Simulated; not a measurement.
# Ga3Pt, a composed functional: a self-consistent calculation at fixed positions

Program: an electronic-structure code (development build), plane waves with its own PAW datasets. The cell is a crystal's, with a point defect. It was generated, and needn't be a real material.

## Input

Lengths are in Å, energies in eV and positions fractional. Keys for the starting density, mixing and convergence are left out.

```yaml
crystal:
  lattice:
    - [3.976029, 0.006284, -0.028063]
    - [0.006284, 3.955314, 0.001625]
    - [-0.026906, 0.001558, 3.764278]
  atoms:
    - { symbol: Ga, position: [0.02083, 0.008476, 0.977006] }
    - { symbol: Ga, position: [0.527127, 0.489929, 0.967911] }
    - { symbol: Pt, position: [0.02445, 0.45467, 0.490366] }
    - { symbol: Ga, position: [0.445532, 0.023989, 0.459301] }
kpoints:
  mp_grid: { grid: [5, 5, 5], shift: [0.5, 0.0, 0.5] }
magnetization:
  spin_polarized: false
scf:
  occupations: { method: fermi_dirac }
  lower_state_search: "off"
hamiltonian:
  pseudopotentials: { kind: paw }
  xc: { exchange: r2scan, correlation: pbe }
basis:
  ecutwfc: 500
```

## Result

- Free energy: -23903.7577 eV per cell, -5975.9394 eV per atom (its zero depends on the PAW datasets)
- Energy extrapolated to zero smearing: -23903.7294 eV per cell
- Valence electrons: 57
- k-points at the start of the run: 63
- Spin: not polarised

Electrons near each atom are the smooth valence density's integral over a sphere (radii in Å: Ga 1.40, Pt 1.40). The spheres may overlap, only waves up to 11 Å⁻¹ are summed, and the values aren't ionic charges.

| Atom | Electrons |
|---|---|
| Ga 1 | 12.28 |
| Ga 2 | 12.14 |
| Pt 3 | 17.29 |
| Ga 4 | 12.37 |

Long-wave Fourier components of the smooth valence density, as its integral over the cell times exp(-iG·r), in electrons:

| h k l | d, Å | Re | Im |
|---|---|---|---|
| 1 0 0 | 3.976 | 3.56 | -5.14 |
| 0 1 0 | 3.955 | -2.59 | -6.53 |
| 0 0 1 | 3.764 | -2.82 | 0.14 |
| 1 1 0 | 2.808 | -1.47 | -5.58 |
| 1 -1 0 | 2.800 | 0.27 | -2.46 |
| 1 0 -1 | 2.753 | -0.92 | 3.68 |
| 0 1 1 | 2.728 | 1.07 | 1.01 |
| 0 1 -1 | 2.725 | 1.71 | 5.16 |
| 1 0 1 | 2.714 | -2.77 | 5.63 |
| 1 1 -1 | 2.261 | 29.8 | -4.67 |
| 1 -1 -1 | 2.258 | 28.4 | -6.87 |
| 1 1 1 | 2.241 | 29.4 | 5.14 |
| 1 -1 1 | 2.235 | 27.6 | 2.47 |
| 2 0 0 | 1.988 | 24.4 | -1.66 |

This state isn't known to be the ground state.
